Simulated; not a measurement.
# Se8Sc4Mn2, r2SCAN: a self-consistent calculation at fixed positions

Program: an electronic-structure code (development build), plane waves with its own PAW datasets. The cell is a known structure type with other elements put in, then strained and with its atoms displaced. It was generated, and needn't be a real material.

## Input

Lengths are in Å, energies in eV and positions fractional. Keys for the starting density, mixing and convergence are left out.

```yaml
crystal:
  lattice:
    - [-0.012071, 5.471836, 5.42778]
    - [5.355851, 0.007006, 5.408703]
    - [5.393578, 5.490485, -0.030721]
  atoms:
    - { symbol: Se, position: [0.261196, 0.258352, 0.243958] }
    - { symbol: Se, position: [0.265061, 0.748403, 0.742974] }
    - { symbol: Se, position: [0.258946, 0.265874, 0.728218] }
    - { symbol: Se, position: [0.74623, 0.267057, 0.735063] }
    - { symbol: Se, position: [0.734114, 0.251901, 0.254495] }
    - { symbol: Se, position: [0.739449, 0.728677, 0.743757] }
    - { symbol: Se, position: [0.270839, 0.720504, 0.259031] }
    - { symbol: Se, position: [0.74138, 0.723668, 0.27813] }
    - { symbol: Sc, position: [0.498045, 0.499334, 0.508988] }
    - { symbol: Sc, position: [0.015341, 0.493937, 0.51017] }
    - { symbol: Sc, position: [0.501594, 0.511513, 0.991196] }
    - { symbol: Sc, position: [0.509281, 0.001081, 0.497599] }
    - { symbol: Mn, position: [0.133455, 0.127711, 0.113872] }
    - { symbol: Mn, position: [0.88919, 0.862006, 0.886857] }
kpoints:
  mp_grid: { grid: [3, 3, 3], shift: [0.0, 0.5, 0.0] }
magnetization:
  spin_polarized: false
scf:
  occupations: { method: methfessel_paxton, width: 0.0246 }
  lower_state_search: "off"
hamiltonian:
  pseudopotentials: { kind: paw }
  xc: r2scan
basis:
  ecutwfc: 500
```

## Result

- Free energy: -60210.2305 eV per cell, -4300.7308 eV per atom (its zero depends on the PAW datasets)
- Energy extrapolated to zero smearing: -60210.2305 eV per cell
- Valence electrons: 202
- k-points at the start of the run: 14
- Spin: not polarised

Electrons near each atom are the smooth valence density's integral over a sphere (radii in Å: Se 1.40, Sc 1.40, Mn 1.40). The spheres may overlap, only waves up to 11 Å⁻¹ are summed, and the values aren't ionic charges.

| Atom | Electrons |
|---|---|
| Se 1 | 15.19 |
| Se 2 | 15.28 |
| Se 3 | 15.30 |
| Se 4 | 15.20 |
| Se 5 | 15.21 |
| Se 6 | 15.28 |
| Se 7 | 15.25 |
| Se 8 | 15.23 |
| Sc 9 | 9.73 |
| Sc 10 | 9.64 |
| Sc 11 | 9.66 |
| Sc 12 | 9.58 |
| Mn 13 | 14.22 |
| Mn 14 | 14.19 |

Long-wave Fourier components of the smooth valence density, as its integral over the cell times exp(-iG·r), in electrons:

| h k l | d, Å | Re | Im |
|---|---|---|---|
| 0 0 1 | 6.304 | -5.95 | 1.46 |
| 1 0 0 | 6.275 | -7.87 | -1.58 |
| 1 1 1 | 6.256 | 5.22 | -0.31 |
| 0 1 0 | 6.245 | -11.5 | 0.37 |
| 1 0 1 | 5.478 | 2.64 | -0.27 |
| 1 1 0 | 5.433 | -0.06 | -1.78 |
| 0 1 1 | 5.380 | 0.70 | -1.04 |
| 0 1 -1 | 3.862 | 24.8 | 1.19 |
| 2 1 1 | 3.853 | -24.1 | 4.97 |
| 1 1 2 | 3.848 | -23.6 | 3.81 |
| 1 0 -1 | 3.841 | 23.9 | -4.07 |
| 1 -1 0 | 3.829 | 24.0 | -0.18 |
| 1 2 1 | 3.806 | -24.1 | 3.52 |
| 1 0 2 | 3.304 | -24.9 | -0.08 |

This state isn't known to be the ground state.
